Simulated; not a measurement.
# HfF3, a composed functional: a self-consistent calculation at fixed positions

Program: an electronic-structure code (development build), plane waves with its own PAW datasets. The system is an isolated atom, molecule or cluster in a periodic box.

## Input

Lengths are in Å, energies in eV and positions fractional. Keys for the starting density, mixing and convergence are left out.

```yaml
crystal:
  lattice:
    - [11.185086, 0.0, 0.0]
    - [0.0, 9.969779, 0.0]
    - [0.0, 0.0, 11.471673]
  atoms:
    - { symbol: Hf, position: [0.482670164, 0.547234465, 0.522301713] }
    - { symbol: F, position: [0.362407165, 0.406584245, 0.619867429] }
    - { symbol: F, position: [0.552336552, 0.454950443, 0.35335345] }
    - { symbol: F, position: [0.637592835, 0.593415755, 0.64664655] }
kpoints:
  mp_grid: { grid: [1, 1, 1], shift: [0, 0, 0] }
magnetization:
  spin_polarized: false
scf:
  occupations: { method: fermi_dirac }
hamiltonian:
  pseudopotentials: { kind: paw }
  xc: { preset: r2scan0, exx: 0.053 }
total_charge: -1
basis:
  ecutwfc: 500
```

## Result

- Free energy: -18163.2299 eV per cell, -4540.8075 eV per atom (its zero depends on the PAW datasets)
- Valence electrons: 48
- k-points at the start of the run: 1
- Spin: not polarised

Electrons near each atom are the smooth valence density's integral over a sphere (radii in Å: Hf 1.40, F 0.96). The spheres may overlap, only waves up to 11 Å⁻¹ are summed, and the values aren't ionic charges.

| Atom | Electrons |
|---|---|
| Hf 1 | 23.42 |
| F 2 | 6.65 |
| F 3 | 6.65 |
| F 4 | 6.65 |

Long-wave Fourier components of the smooth valence density, as its integral over the cell times exp(-iG·r), in electrons:

| h k l | d, Å | Re | Im |
|---|---|---|---|
| 0 0 1 | 11.472 | -38.6 | 8.36 |
| 1 0 0 | 11.185 | -40.8 | -0.48 |
| 0 1 0 | 9.970 | -42.1 | 5.35 |
| 1 0 1 | 8.008 | 35.2 | -2.70 |
| 1 0 -1 | 8.008 | 32.1 | 6.71 |
| 0 1 1 | 7.525 | 31.2 | -11.8 |
| 0 1 -1 | 7.525 | 37.1 | 1.06 |
| 1 1 0 | 7.442 | 31.9 | -4.86 |
| 1 -1 0 | 7.442 | 40.6 | 5.37 |
| 1 1 1 | 6.244 | -26.4 | 2.42 |
| 1 1 -1 | 6.244 | -28.6 | 4.93 |
| 1 -1 1 | 6.244 | -36.9 | 1.37 |
| 1 -1 -1 | 6.244 | -28.6 | -15.2 |
| 0 0 2 | 5.736 | 18.4 | -13.0 |

This state isn't known to be the ground state.
